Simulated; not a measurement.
# Sr2InTaO6, r2SCAN: a self-consistent calculation at fixed positions

Program: an electronic-structure code (development build), plane waves with its own PAW datasets. The cell is strained, with displaced atoms. It was generated, and needn't be a real material.

## Input

Lengths are in Å, energies in eV and positions fractional. Keys for the starting density, mixing and convergence are left out.

```yaml
crystal:
  lattice:
    - [0.048822, 5.956782, 0.1045]
    - [5.726817, 0.048822, 0.198783]
    - [2.746895, 2.928718, -4.082698]
  atoms:
    - { symbol: Sr, position: [0.74689, 0.246996, 0.494316] }
    - { symbol: Sr, position: [0.254813, 0.738712, 0.510295] }
    - { symbol: In, position: [0.989589, 0.965525, 0.016019] }
    - { symbol: Ta, position: [0.495328, 0.488243, 0.008616] }
    - { symbol: O, position: [0.257883, 0.26599, 0.464147] }
    - { symbol: O, position: [0.743083, 0.727662, 0.519775] }
    - { symbol: O, position: [0.276521, 0.225726, 0.993761] }
    - { symbol: O, position: [0.215042, 0.71187, 0.006301] }
    - { symbol: O, position: [0.740714, 0.781387, 0.981204] }
    - { symbol: O, position: [0.791316, 0.291906, 0.977819] }
kpoints:
  mp_grid: { grid: [4, 4, 4], shift: [0.5, 0.0, 0.0] }
magnetization:
  spin_polarized: false
scf:
  occupations: { method: cold, width: 0.0633 }
  lower_state_search: "off"
hamiltonian:
  pseudopotentials: { kind: paw }
  xc: r2scan
basis:
  ecutwfc: 500
```

## Result

- Free energy: -26090.4004 eV per cell, -2609.0400 eV per atom (its zero depends on the PAW datasets)
- Energy extrapolated to zero smearing: -26090.4004 eV per cell
- Valence electrons: 82
- k-points at the start of the run: 32
- Spin: not polarised

Electrons near each atom are the smooth valence density's integral over a sphere (radii in Å: Sr 1.40, In 1.40, Ta 1.40, O 0.95). The spheres may overlap, only waves up to 11 Å⁻¹ are summed, and the values aren't ionic charges.

| Atom | Electrons |
|---|---|
| Sr 1 | 7.95 |
| Sr 2 | 7.95 |
| In 3 | 11.90 |
| Ta 4 | 11.46 |
| O 5 | 5.74 |
| O 6 | 5.73 |
| O 7 | 5.70 |
| O 8 | 5.78 |
| O 9 | 5.75 |
| O 10 | 5.71 |

Long-wave Fourier components of the smooth valence density, as the integral over the cell of the density times exp(-iG·r), in electrons:

| h k l | d, Å | Re | Im |
|---|---|---|---|
| 1 0 0 | 4.947 | 1.16 | 0.45 |
| 0 1 0 | 4.891 | -2.10 | 1.43 |
| 1 0 1 | 4.790 | 0.28 | -0.23 |
| 0 1 1 | 4.593 | -0.54 | 0.88 |
| 0 0 1 | 4.225 | 16.1 | -0.38 |
| 1 1 1 | 4.155 | 14.9 | 2.67 |
| 1 -1 0 | 4.093 | 15.3 | -1.63 |
| 1 1 0 | 3.077 | 13.1 | 3.52 |
| 1 -1 1 | 2.977 | 13.3 | -3.31 |
| 2 0 1 | 2.977 | 14.7 | 0.60 |
| 1 -1 -1 | 2.904 | 13.1 | -0.41 |
| 1 1 2 | 2.860 | 12.8 | -0.53 |
| 0 2 1 | 2.858 | 13.8 | 3.90 |
| 0 1 -1 | 2.597 | 3.03 | 1.32 |

This state isn't known to be the ground state.
